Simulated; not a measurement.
# Pd3Nb, PBE0: a self-consistent calculation at fixed positions

Program: an electronic-structure code (development build), plane waves with its own PAW datasets. The cell is a crystal's, with a point defect. It was generated, and needn't be a real material.

## Input

Lengths are in Å, energies in eV and positions fractional. Keys for the starting density, mixing and convergence are left out.

```yaml
crystal:
  lattice:
    - [-0.012732, 3.763191, -0.061333]
    - [3.766473, -0.012732, 0.010023]
    - [1.866563, 1.938306, -3.882708]
  atoms:
    - { symbol: Pd, position: [0.989195, 0.020432, 0.007274], spin: 1.0 }
    - { symbol: Pd, position: [0.728693, 0.240575, 0.498413], spin: 1.0 }
    - { symbol: Pd, position: [0.229805, 0.739279, 0.541747], spin: 1.0 }
    - { symbol: Nb, position: [0.488795, 0.475865, 0.993095], spin: 1.0 }
kpoints:
  mp_grid: { grid: [5, 5, 5], shift: [0, 0, 0] }
magnetization:
  spin_polarized: true
scf:
  occupations: { method: fermi_dirac, width: 0.0164 }
hamiltonian:
  pseudopotentials: { kind: paw }
  xc: pbe0
basis:
  ecutwfc: 420
```

## Result

- Free energy: -25479.0821 eV per cell, -6369.7705 eV per atom (its zero depends on the PAW datasets)
- Energy extrapolated to zero smearing: -25479.0820 eV per cell
- Valence electrons: 67
- k-points at the start of the run: 63
- Spin: collinear, with every site's spin moment under 0.01 μB

Electrons near each atom are the smooth valence density's integral over a sphere (radii in Å: Pd 1.40, Nb 1.40). The spheres may overlap, only waves up to 11 Å⁻¹ are summed, and the values aren't ionic charges.

| Atom | Electrons |
|---|---|
| Pd 1 | 17.88 |
| Pd 2 | 17.83 |
| Pd 3 | 17.86 |
| Nb 4 | 11.54 |

Long-wave Fourier components of the smooth valence density, as its integral over the cell times exp(-iG·r), in electrons:

| h k l | d, Å | Re | Im |
|---|---|---|---|
| 0 0 1 | 3.856 | -4.83 | 3.18 |
| 1 0 1 | 3.425 | 8.79 | -0.58 |
| 0 1 0 | 3.391 | 5.02 | -2.82 |
| 0 1 1 | 3.377 | 1.75 | -3.49 |
| 1 0 0 | 3.338 | 5.05 | 0.32 |
| 1 -1 0 | 2.670 | -4.90 | 0.17 |
| 1 1 1 | 2.653 | -4.72 | -0.99 |
| 1 -1 1 | 2.223 | 29.8 | 0.11 |
| 1 1 2 | 2.205 | 28.8 | -0.93 |
| 1 -1 -1 | 2.168 | 28.4 | 4.62 |
| 1 1 0 | 2.166 | 28.6 | 3.61 |
| 1 0 2 | 2.155 | -0.35 | -0.32 |
| 0 1 -1 | 2.128 | 6.23 | -0.71 |
| 0 1 2 | 2.118 | 8.08 | -3.58 |

This state isn't known to be the ground state.
